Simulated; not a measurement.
# K2OsO2Cl4, PBE: a self-consistent calculation at fixed positions

Program: an electronic-structure code (development build), plane waves with its own PAW datasets. The cell is a slab in vacuum. It was generated, and needn't be a real material.

## Input

Lengths are in Å, energies in eV and positions fractional. Keys for the starting density, mixing and convergence are left out.

```yaml
crystal:
  lattice:
    - [11.149174, 0.0, 0.0]
    - [1.132038, -6.750806, 0.0]
    - [0.0, 0.0, 18.69280474]
  atoms:
    - { symbol: K, position: [0.139575, 0.664919, 0.46469757] }
    - { symbol: K, position: [0.398989, 0.051161, 0.54524823] }
    - { symbol: Os, position: [0.761427, 0.859587, 0.50381084] }
    - { symbol: O, position: [0.865961, 0.997944, 0.53315114] }
    - { symbol: O, position: [0.663115, 0.696467, 0.46765417] }
    - { symbol: Cl, position: [0.130842, 0.159907, 0.45472042] }
    - { symbol: Cl, position: [0.634648, 0.170315, 0.46160944] }
    - { symbol: Cl, position: [0.382762, 0.52419, 0.54527958] }
    - { symbol: Cl, position: [0.896384, 0.551949, 0.53870794] }
kpoints:
  mp_grid: { grid: [2, 3, 1], shift: [0.0, 0.5, 0.0] }
magnetization:
  spin_polarized: false
scf:
  occupations: { method: gaussian, width: 0.0346 }
  lower_state_search: "off"
hamiltonian:
  pseudopotentials: { kind: paw }
  xc: pbe
efield:
  axis: 3
  dipole_correction: true
  amplitude: 0.099
basis:
  ecutwfc: 420
```

## Result

- Free energy: -19915.0919 eV per cell, -2212.7880 eV per atom (its zero depends on the PAW datasets)
- Energy extrapolated to zero smearing: -19915.0890 eV per cell
- Valence electrons: 74
- k-points at the start of the run: 4
- Spin: not polarised

Electrons near each atom are the smooth valence density's integral over a sphere (radii in Å: K 1.40, Os 1.40, O 0.95, Cl 1.28). The spheres may overlap, only waves up to 11 Å⁻¹ are summed, and the values aren't ionic charges.

| Atom | Electrons |
|---|---|
| K 1 | 7.78 |
| K 2 | 7.77 |
| Os 3 | 15.39 |
| O 4 | 5.66 |
| O 5 | 5.54 |
| Cl 6 | 6.09 |
| Cl 7 | 6.07 |
| Cl 8 | 6.11 |
| Cl 9 | 6.09 |

Long-wave Fourier components of the smooth valence density, as its integral over the cell times exp(-iG·r), in electrons:

| h k l | d, Å | Re | Im |
|---|---|---|---|
| 0 0 1 | 18.693 | -71.0 | 0.89 |
| 1 0 0 | 10.996 | 1.06 | 12.8 |
| 1 0 1 | 9.478 | -1.30 | -14.7 |
| 1 0 -1 | 9.478 | -0.98 | -11.1 |
| 0 0 2 | 9.346 | 62.7 | -1.61 |
| 1 0 2 | 7.121 | 1.70 | 16.4 |
| 1 0 -2 | 7.121 | 1.02 | 9.83 |
| 0 1 0 | 6.751 | 10.1 | 12.4 |
| 0 1 1 | 6.349 | -10.6 | -12.7 |
| 0 1 -1 | 6.349 | -9.30 | -12.2 |
| 0 0 3 | 6.231 | -50.6 | 2.04 |
| 1 1 0 | 6.231 | -14.2 | 15.0 |
| 1 1 1 | 5.911 | 13.1 | -15.8 |
| 1 1 -1 | 5.911 | 14.6 | -13.6 |

This state isn't known to be the ground state.
